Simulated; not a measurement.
# La2F2O2, r2SCAN: a self-consistent calculation at fixed positions

Program: an electronic-structure code (development build), plane waves with its own PAW datasets. The cell is disordered. It was generated, and needn't be a real material.

## Input

Lengths are in Å, energies in eV and positions fractional. Keys for the starting density, mixing and convergence are left out.

```yaml
crystal:
  lattice:
    - [5.089907, -0.385191, -0.439525]
    - [0.471469, 4.356356, 0.558613]
    - [-0.300915, -0.092733, 4.666817]
  atoms:
    - { symbol: La, position: [0.336815, 0.87043, 0.017802] }
    - { symbol: La, position: [0.992742, 0.418803, 0.486755] }
    - { symbol: F, position: [0.503138, 0.675059, 0.558734] }
    - { symbol: F, position: [0.819527, 0.971798, 0.937575] }
    - { symbol: O, position: [0.619768, 0.310266, 0.8117] }
    - { symbol: O, position: [0.502719, 0.07753, 0.525694] }
kpoints:
  mp_grid: { grid: [4, 4, 4], shift: [0.5, 0.0, 0.5] }
magnetization:
  spin_polarized: false
scf:
  occupations: { method: fermi_dirac }
  lower_state_search: "off"
hamiltonian:
  pseudopotentials: { kind: paw }
  xc: r2scan
total_charge: -2
basis:
  ecutwfc: 500
```

## Result

- Free energy: -15261.2833 eV per cell, -2543.5472 eV per atom (its zero depends on the PAW datasets)
- Energy extrapolated to zero smearing: -15261.2018 eV per cell
- Valence electrons: 50
- k-points at the start of the run: 32
- Spin: not polarised

Electrons near each atom are the smooth valence density's integral over a sphere (radii in Å: La 1.40, F 0.96, O 0.95). The spheres may overlap, only waves up to 11 Å⁻¹ are summed, and the values aren't ionic charges.

| Atom | Electrons |
|---|---|
| La 1 | 8.39 |
| La 2 | 8.38 |
| F 3 | 6.79 |
| F 4 | 6.77 |
| O 5 | 5.59 |
| O 6 | 5.60 |

Long-wave Fourier components of the smooth valence density, as its integral over the cell times exp(-iG·r), in electrons:

| h k l | d, Å | Re | Im |
|---|---|---|---|
| 1 0 0 | 5.064 | -9.52 | 3.73 |
| 0 0 1 | 4.601 | -3.18 | 9.25 |
| 0 1 0 | 4.392 | 4.83 | 0.76 |
| 1 0 -1 | 3.694 | 9.04 | 6.66 |
| 1 1 0 | 3.379 | 1.24 | -2.33 |
| 0 1 1 | 3.356 | 12.3 | 2.51 |
| 1 -1 0 | 3.260 | -8.37 | 4.20 |
| 1 0 1 | 3.175 | -1.29 | -3.26 |
| 0 1 -1 | 3.024 | 6.71 | 1.48 |
| 1 -1 -1 | 2.910 | 2.66 | -3.02 |
| 1 1 -1 | 2.751 | 10.5 | 1.86 |
| 1 1 1 | 2.697 | 4.97 | 10.5 |
| 2 0 0 | 2.532 | 7.55 | 2.33 |
| 1 -1 1 | 2.465 | 3.58 | -1.05 |

This state isn't known to be the ground state.
